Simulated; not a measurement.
# Co4As4, PBE: a self-consistent calculation at fixed positions

Program: an electronic-structure code (development build), plane waves with its own PAW datasets. The cell is a known structure type with other elements put in, at an estimated volume. It was generated, and needn't be a real material.

## Input

Lengths are in Å, energies in eV and positions fractional. Keys for the starting density, mixing and convergence are left out.

```yaml
crystal:
  lattice:
    - [5.573608, 0.0, 0.0]
    - [0.0, 3.550448, 0.0]
    - [0.0, 0.0, 5.950471]
  atoms:
    - { symbol: Co, position: [0.05, 0.25, 0.21] }
    - { symbol: Co, position: [0.45, 0.75, 0.71] }
    - { symbol: Co, position: [0.55, 0.25, 0.29] }
    - { symbol: Co, position: [0.95, 0.75, 0.79] }
    - { symbol: As, position: [0.21, 0.25, 0.58] }
    - { symbol: As, position: [0.29, 0.75, 0.08] }
    - { symbol: As, position: [0.71, 0.25, 0.92] }
    - { symbol: As, position: [0.79, 0.75, 0.42] }
kpoints:
  mp_grid: { grid: [3, 5, 3], shift: [0.0, 0.0, 0.5] }
magnetization:
  spin_polarized: false
scf:
  occupations: { method: fermi_dirac }
  lower_state_search: "off"
hamiltonian:
  pseudopotentials: { kind: paw }
  xc: pbe
basis:
  ecutwfc: 420
```

## Result

- Free energy: -39930.4292 eV per cell, -4991.3037 eV per atom (its zero depends on the PAW datasets)
- Energy extrapolated to zero smearing: -39930.3211 eV per cell
- Valence electrons: 128
- k-points at the start of the run: 12
- Spin: not polarised

Electrons near each atom are the smooth valence density's integral over a sphere (radii in Å: Co 1.39, As 1.40). The spheres may overlap, only waves up to 11 Å⁻¹ are summed, and the values aren't ionic charges.

| Atom | Electrons |
|---|---|
| Co 1 | 16.88 |
| Co 2 | 16.88 |
| Co 3 | 16.88 |
| Co 4 | 16.88 |
| As 5 | 14.21 |
| As 6 | 14.21 |
| As 7 | 14.21 |
| As 8 | 14.21 |

Long-wave Fourier components of the smooth valence density, as its integral over the cell times exp(-iG·r), in electrons:

| h k l | d, Å | Re | Im |
|---|---|---|---|
| 1 0 1 | 4.068 | 3.22 | 0.00 |
| 1 0 -1 | 4.068 | 3.22 | 0.00 |
| 0 1 1 | 3.049 | -29.8 | 0.00 |
| 0 1 -1 | 3.049 | 29.8 | 0.00 |
| 0 0 2 | 2.975 | -22.7 | 0.00 |
| 2 0 0 | 2.787 | 5.76 | 0.00 |
| 1 1 1 | 2.675 | 27.7 | 0.00 |
| 1 1 -1 | 2.675 | 27.7 | 0.00 |
| 1 -1 1 | 2.675 | -27.7 | 0.00 |
| 1 -1 -1 | 2.675 | -27.7 | 0.00 |
| 1 0 2 | 2.625 | -36.7 | 0.00 |
| 1 0 -2 | 2.625 | 36.7 | 0.00 |
| 2 0 1 | 2.524 | -18.0 | 0.00 |
| 2 0 -1 | 2.524 | 18.0 | 0.00 |

This state isn't known to be the ground state.
